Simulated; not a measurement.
# Cl12Hf2Ni2, PBE: a self-consistent calculation at fixed positions

Program: an electronic-structure code (development build), plane waves with its own PAW datasets. The cell is a known structure type with other elements put in, then strained and with its atoms displaced. It was generated, and needn't be a real material.

## Input

Lengths are in Å, energies in eV and positions fractional. Keys for the starting density, mixing and convergence are left out.

```yaml
crystal:
  lattice:
    - [3.095092, 5.351264, -0.009224]
    - [-3.079197, 5.342087, 0.020566]
    - [-0.055927, 0.012294, 11.599139]
  atoms:
    - { symbol: Cl, position: [0.32027, 0.975614, 0.628723] }
    - { symbol: Cl, position: [0.739917, 0.239971, 0.651768] }
    - { symbol: Cl, position: [0.011025, 0.685474, 0.607473] }
    - { symbol: Cl, position: [0.708389, 0.967822, 0.857738] }
    - { symbol: Cl, position: [0.974061, 0.337171, 0.887788] }
    - { symbol: Cl, position: [0.347562, 0.681037, 0.8433] }
    - { symbol: Cl, position: [0.695097, 0.044863, 0.391052] }
    - { symbol: Cl, position: [0.28269, 0.687775, 0.359635] }
    - { symbol: Cl, position: [0.019214, 0.30902, 0.37807] }
    - { symbol: Cl, position: [0.270646, 0.033902, 0.136927] }
    - { symbol: Cl, position: [0.987684, 0.661997, 0.1154] }
    - { symbol: Cl, position: [0.643904, 0.361142, 0.076917] }
    - { symbol: Hf, position: [0.679807, 0.632242, 0.755207] }
    - { symbol: Hf, position: [0.333641, 0.348707, 0.256547] }
    - { symbol: Ni, position: [0.018925, 0.981028, 0.738548] }
    - { symbol: Ni, position: [0.992302, 0.945842, 0.245291] }
kpoints:
  mp_grid: { grid: [4, 4, 2], shift: [0.0, 0.0, 0.5] }
magnetization:
  spin_polarized: false
scf:
  occupations: { method: fermi_dirac }
  lower_state_search: "off"
hamiltonian:
  pseudopotentials: { kind: paw }
  xc: pbe
basis:
  ecutwfc: 420
```

## Result

- Free energy: -56092.8855 eV per cell, -3505.8053 eV per atom (its zero depends on the PAW datasets)
- Energy extrapolated to zero smearing: -56092.6560 eV per cell
- Valence electrons: 172
- k-points at the start of the run: 16
- Spin: not polarised

Electrons near each atom are the smooth valence density's integral over a sphere (radii in Å: Cl 1.28, Hf 1.40, Ni 1.38). The spheres may overlap, only waves up to 11 Å⁻¹ are summed, and the values aren't ionic charges.

| Atom | Electrons |
|---|---|
| Cl 1 | 6.24 |
| Cl 2 | 6.49 |
| Cl 3 | 6.19 |
| Cl 4 | 6.24 |
| Cl 5 | 6.24 |
| Cl 6 | 6.41 |
| Cl 7 | 6.21 |
| Cl 8 | 6.39 |
| Cl 9 | 6.19 |
| Cl 10 | 6.21 |
| Cl 11 | 6.20 |
| Cl 12 | 6.12 |
| Hf 13 | 24.06 |
| Hf 14 | 23.78 |
| Ni 15 | 18.07 |
| Ni 16 | 17.49 |

Long-wave Fourier components of the smooth valence density, as its integral over the cell times exp(-iG·r), in electrons:

| h k l | d, Å | Re | Im |
|---|---|---|---|
| 0 0 1 | 11.599 | -0.60 | 2.84 |
| 0 0 2 | 5.799 | -77.8 | 0.53 |
| 1 0 0 | 5.354 | 19.3 | 0.08 |
| 1 1 0 | 5.347 | 19.3 | 5.98 |
| 0 1 0 | 5.340 | 7.40 | 5.12 |
| 1 0 -1 | 4.875 | 37.4 | 4.69 |
| 0 1 1 | 4.868 | -37.6 | 1.61 |
| 1 1 1 | 4.860 | 44.2 | -0.96 |
| 1 1 -1 | 4.852 | -46.8 | -8.99 |
| 1 0 1 | 4.848 | -42.8 | 3.62 |
| 0 1 -1 | 4.833 | 25.5 | -0.74 |
| 1 0 -2 | 3.948 | -6.60 | 9.30 |
| 0 1 2 | 3.947 | -4.63 | -14.4 |
| 1 1 2 | 3.935 | -15.3 | -6.82 |

This state isn't known to be the ground state.
